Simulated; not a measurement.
# Ni2Br4, PBE: a self-consistent calculation at fixed positions

Program: an electronic-structure code (development build), plane waves with its own PAW datasets. The cell is strained, with displaced atoms. It was generated, and needn't be a real material.

## Input

Lengths are in Å, energies in eV and positions fractional. Keys for the starting density, mixing and convergence are left out.

```yaml
crystal:
  lattice:
    - [5.706407, 3.254677, 0.099688]
    - [-1.797299, 3.073094, 0.142772]
    - [1.866764, 1.335167, 6.150414]
  atoms:
    - { symbol: Ni, position: [0.006431, 0.978251, 0.007619] }
    - { symbol: Ni, position: [0.509271, 0.495189, 0.978038] }
    - { symbol: Br, position: [0.246937, 0.490395, 0.740427] }
    - { symbol: Br, position: [0.729708, 0.067861, 0.763027] }
    - { symbol: Br, position: [0.282881, 0.022842, 0.208143] }
    - { symbol: Br, position: [0.691636, 0.449548, 0.236439] }
kpoints:
  mp_grid: { grid: [3, 5, 3], shift: [0.5, 0.0, 0.5] }
magnetization:
  spin_polarized: false
scf:
  occupations: { method: fermi_dirac }
  lower_state_search: "off"
hamiltonian:
  pseudopotentials: { kind: paw }
  xc: pbe
basis:
  ecutwfc: 420
```

## Result

- Free energy: -22812.8076 eV per cell, -3802.1346 eV per atom (its zero depends on the PAW datasets)
- Energy extrapolated to zero smearing: -22812.6242 eV per cell
- Valence electrons: 64
- k-points at the start of the run: 23
- Spin: not polarised

Electrons near each atom are the smooth valence density's integral over a sphere (radii in Å: Ni 1.38, Br 1.40). The spheres may overlap, only waves up to 11 Å⁻¹ are summed, and the values aren't ionic charges.

| Atom | Electrons |
|---|---|
| Ni 1 | 17.12 |
| Ni 2 | 17.68 |
| Br 3 | 6.02 |
| Br 4 | 6.11 |
| Br 5 | 6.13 |
| Br 6 | 6.05 |

Long-wave Fourier components of the smooth valence density, as the integral over the cell of the density times exp(-iG·r), in electrons:

| h k l | d, Å | Re | Im |
|---|---|---|---|
| 1 0 0 | 6.120 | -3.76 | 0.00 |
| 0 0 1 | 6.101 | 35.0 | 1.70 |
| 1 0 1 | 5.416 | -0.49 | -0.53 |
| 1 0 -1 | 3.700 | -0.10 | 1.12 |
| 0 1 0 | 3.552 | -0.28 | -1.90 |
| 2 0 1 | 3.249 | 26.9 | -2.49 |
| 1 0 2 | 3.241 | 0.27 | -4.65 |
| 0 1 1 | 3.180 | 1.18 | -1.72 |
| 1 -1 0 | 3.124 | 25.8 | -4.08 |
| 2 0 0 | 3.060 | 16.6 | -4.40 |
| 0 0 2 | 3.050 | 15.7 | 0.59 |
| 1 1 0 | 3.022 | 28.5 | 1.60 |
| 1 1 1 | 3.020 | 16.7 | 1.08 |
| 0 1 -1 | 2.970 | 0.61 | 3.89 |

This state isn't known to be the ground state. Spin polarisation was switched off, and a magnetic state may lie much lower.
